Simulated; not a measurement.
# BeAg2O2CuCl2, r2SCAN: a self-consistent calculation at fixed positions

Program: an electronic-structure code (development build), plane waves with its own PAW datasets. The cell is a stack of two films. It was generated, and needn't be a real material.

## Input

Lengths are in Å, energies in eV and positions fractional. Keys for the starting density, mixing and convergence are left out.

```yaml
crystal:
  lattice:
    - [3.398579, -0.033825, 0.003589]
    - [-0.797709, -6.162837, 0.106181]
    - [0.007254, -0.117969, 7.154597]
  atoms:
    - { symbol: Be, position: [0.269957, 0.809579, 0.394656] }
    - { symbol: Ag, position: [0.877551, 0.992928, 0.098977] }
    - { symbol: Ag, position: [0.663585, 0.413216, 0.254423] }
    - { symbol: O, position: [0.007368, 0.235177, 0.259161] }
    - { symbol: O, position: [0.421705, 0.124268, 0.036527] }
    - { symbol: Cu, position: [0.467138, 0.347677, 0.531768] }
    - { symbol: Cl, position: [0.495839, 0.003008, 0.80787] }
    - { symbol: Cl, position: [0.071899, 0.489097, 0.768677] }
kpoints:
  mp_grid: { grid: [5, 3, 3], shift: [0.5, 0.5, 0.0] }
magnetization:
  spin_polarized: false
scf:
  occupations: { method: cold, width: 0.0779 }
  lower_state_search: "off"
hamiltonian:
  pseudopotentials: { kind: paw }
  xc: r2scan
basis:
  ecutwfc: 500
```

## Result

- Free energy: -25223.4302 eV per cell, -3152.9288 eV per atom (its zero depends on the PAW datasets)
- Energy extrapolated to zero smearing: -25223.4276 eV per cell
- Valence electrons: 85
- k-points at the start of the run: 23
- Spin: not polarised

Electrons near each atom are the smooth valence density's integral over a sphere (radii in Å: Be 1.31, Ag 1.40, O 0.95, Cu 1.40, Cl 1.28). The spheres may overlap, only waves up to 11 Å⁻¹ are summed, and the values aren't ionic charges.

| Atom | Electrons |
|---|---|
| Be 1 | 0.98 |
| Ag 2 | 18.75 |
| Ag 3 | 18.90 |
| O 4 | 5.83 |
| O 5 | 5.70 |
| Cu 6 | 18.52 |
| Cl 7 | 6.26 |
| Cl 8 | 6.16 |

Long-wave Fourier components of the smooth valence density, as its integral over the cell times exp(-iG·r), in electrons:

| h k l | d, Å | Re | Im |
|---|---|---|---|
| 0 0 1 | 7.152 | 3.07 | -19.9 |
| 0 1 0 | 6.168 | -2.95 | -31.3 |
| 0 1 1 | 4.751 | 17.2 | 10.5 |
| 0 1 -1 | 4.595 | 37.2 | 9.82 |
| 0 0 2 | 3.576 | -3.13 | -15.5 |
| 1 0 0 | 3.375 | -11.9 | 13.2 |
| 0 1 2 | 3.140 | 5.62 | -11.7 |
| 1 -1 0 | 3.120 | 12.8 | -12.6 |
| 0 2 0 | 3.084 | 16.1 | 21.8 |
| 1 0 1 | 3.059 | 34.3 | 2.59 |
| 0 1 -2 | 3.049 | 15.1 | 6.71 |
| 1 0 -1 | 3.045 | -0.55 | 12.9 |
| 1 -1 -1 | 2.872 | -1.61 | 21.6 |
| 0 2 1 | 2.867 | 23.1 | -19.7 |

This state isn't known to be the ground state.
